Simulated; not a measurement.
# Ir3Hf, PBE with spin-orbit coupling: a self-consistent calculation at fixed positions

Program: an electronic-structure code (development build), plane waves with its own PAW datasets. The cell is a known structure type with other elements put in, at an estimated volume. It was generated, and needn't be a real material.

## Input

Lengths are in Å, energies in eV and positions fractional. Keys for the starting density, mixing and convergence are left out.

```yaml
crystal:
  lattice:
    - [3.985533, 0.0, 0.0]
    - [0.0, 3.985533, 0.0]
    - [0.0, 0.0, 3.985533]
  atoms:
    - { symbol: Ir, position: [0.0, 0.5, 0.5] }
    - { symbol: Ir, position: [0.5, 0.0, 0.5] }
    - { symbol: Ir, position: [0.5, 0.5, 0.0] }
    - { symbol: Hf, position: [0.0, 0.0, 0.0] }
kpoints:
  mp_grid: { grid: [5, 5, 5], shift: [0.0, 0.0, 0.0] }
magnetization:
  noncollinear: true
  spin_orbit: true
scf:
  occupations: { method: fermi_dirac }
hamiltonian:
  pseudopotentials: { kind: paw_fr }
  xc: pbe
basis:
  ecutwfc: 420
```

## Result

- Free energy: -51644.6457 eV per cell, -12911.1614 eV per atom (its zero depends on the PAW datasets)
- Energy extrapolated to zero smearing: -51644.6018 eV per cell
- Valence electrons: 77
- k-points at the start of the run: 10
- Spin: spinor wavefunctions, with every site's spin moment under 0.01 μB

Electrons near each atom are the smooth valence density's integral over a sphere (radii in Å: Ir 1.40, Hf 1.40). The spheres may overlap, only waves up to 11 Å⁻¹ are summed, and the values aren't ionic charges.

| Atom | Electrons |
|---|---|
| Ir 1 | 16.07 |
| Ir 2 | 16.07 |
| Ir 3 | 16.07 |
| Hf 4 | 24.25 |

Long-wave Fourier components of the smooth valence density, as its integral over the cell times exp(-iG·r), in electrons:

| h k l | d, Å | Re | Im |
|---|---|---|---|
| 0 0 1 | 3.986 | 7.93 | 0.00 |
| 0 1 0 | 3.986 | 7.93 | 0.00 |
| 1 0 0 | 3.986 | 7.93 | 0.00 |
| 0 1 1 | 2.818 | 7.34 | 0.00 |
| 0 1 -1 | 2.818 | 7.34 | 0.00 |
| 1 0 1 | 2.818 | 7.34 | 0.00 |
| 1 0 -1 | 2.818 | 7.34 | 0.00 |
| 1 1 0 | 2.818 | 7.34 | 0.00 |
| 1 -1 0 | 2.818 | 7.34 | 0.00 |
| 1 1 1 | 2.301 | 35.4 | 0.00 |
| 1 1 -1 | 2.301 | 35.4 | 0.00 |
| 1 -1 1 | 2.301 | 35.4 | 0.00 |
| 1 -1 -1 | 2.301 | 35.4 | 0.00 |
| 0 0 2 | 1.993 | 28.9 | 0.00 |

This state isn't known to be the ground state.
